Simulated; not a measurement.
# MoP, r2SCAN: a self-consistent calculation at fixed positions

Program: an electronic-structure code (development build), plane waves with its own PAW datasets. The cell matches entry 1539074 of the Crystallography Open Database, at 0.977 times its volume per atom.

## Input

Lengths are in Å, energies in eV and positions fractional. Keys for the starting density, mixing and convergence are left out.

```yaml
crystal:
  lattice:
    - [3.198287, 0.0, 0.0]
    - [-1.599144, 2.769798, 0.0]
    - [0.0, 0.0, 3.166533]
  atoms:
    - { symbol: Mo, position: [0.0, 0.0, 0.0] }
    - { symbol: P, position: [0.3333, 0.6667, 0.5] }
kpoints:
  mp_grid: { grid: [6, 6, 6], shift: [0.0, 0.0, 0.0] }
magnetization:
  spin_polarized: false
scf:
  occupations: { method: fermi_dirac, width: 0.0445 }
  lower_state_search: "off"
hamiltonian:
  pseudopotentials: { kind: paw }
  xc: r2scan
basis:
  ecutwfc: 500
```

## Result

- Free energy: -5728.1565 eV per cell, -2864.0782 eV per atom (its zero depends on the PAW datasets)
- Energy extrapolated to zero smearing: -5728.1542 eV per cell
- Valence electrons: 19
- k-points at the start of the run: 52
- Spin: not polarised

Electrons near each atom are the smooth valence density's integral over a sphere (radii in Å: Mo 1.40, P 1.39). The spheres may overlap, only waves up to 11 Å⁻¹ are summed, and the values aren't ionic charges.

| Atom | Electrons |
|---|---|
| Mo 1 | 13.05 |
| P 2 | 5.31 |

Long-wave Fourier components of the smooth valence density, as its integral over the cell times exp(-iG·r), in electrons:

| h k l | d, Å | Re | Im |
|---|---|---|---|
| 0 0 1 | 3.167 | 6.20 | 0.00 |
| 1 -1 0 | 2.770 | 6.32 | 1.26 |
| 0 1 0 | 2.770 | 6.32 | 1.26 |
| 1 0 0 | 2.770 | 6.32 | -1.26 |
| 1 -1 1 | 2.085 | 4.87 | -0.40 |
| 1 -1 -1 | 2.085 | 4.87 | -0.40 |
| 0 1 1 | 2.085 | 4.87 | -0.40 |
| 0 1 -1 | 2.085 | 4.87 | -0.40 |
| 1 0 1 | 2.085 | 4.87 | 0.40 |
| 1 0 -1 | 2.085 | 4.87 | 0.40 |
| 1 -2 0 | 1.599 | 2.48 | 0.00 |
| 2 -1 0 | 1.599 | 2.48 | 0.00 |
| 1 1 0 | 1.599 | 2.48 | 0.00 |
| 0 0 2 | 1.583 | 2.29 | 0.00 |

This state isn't known to be the ground state.
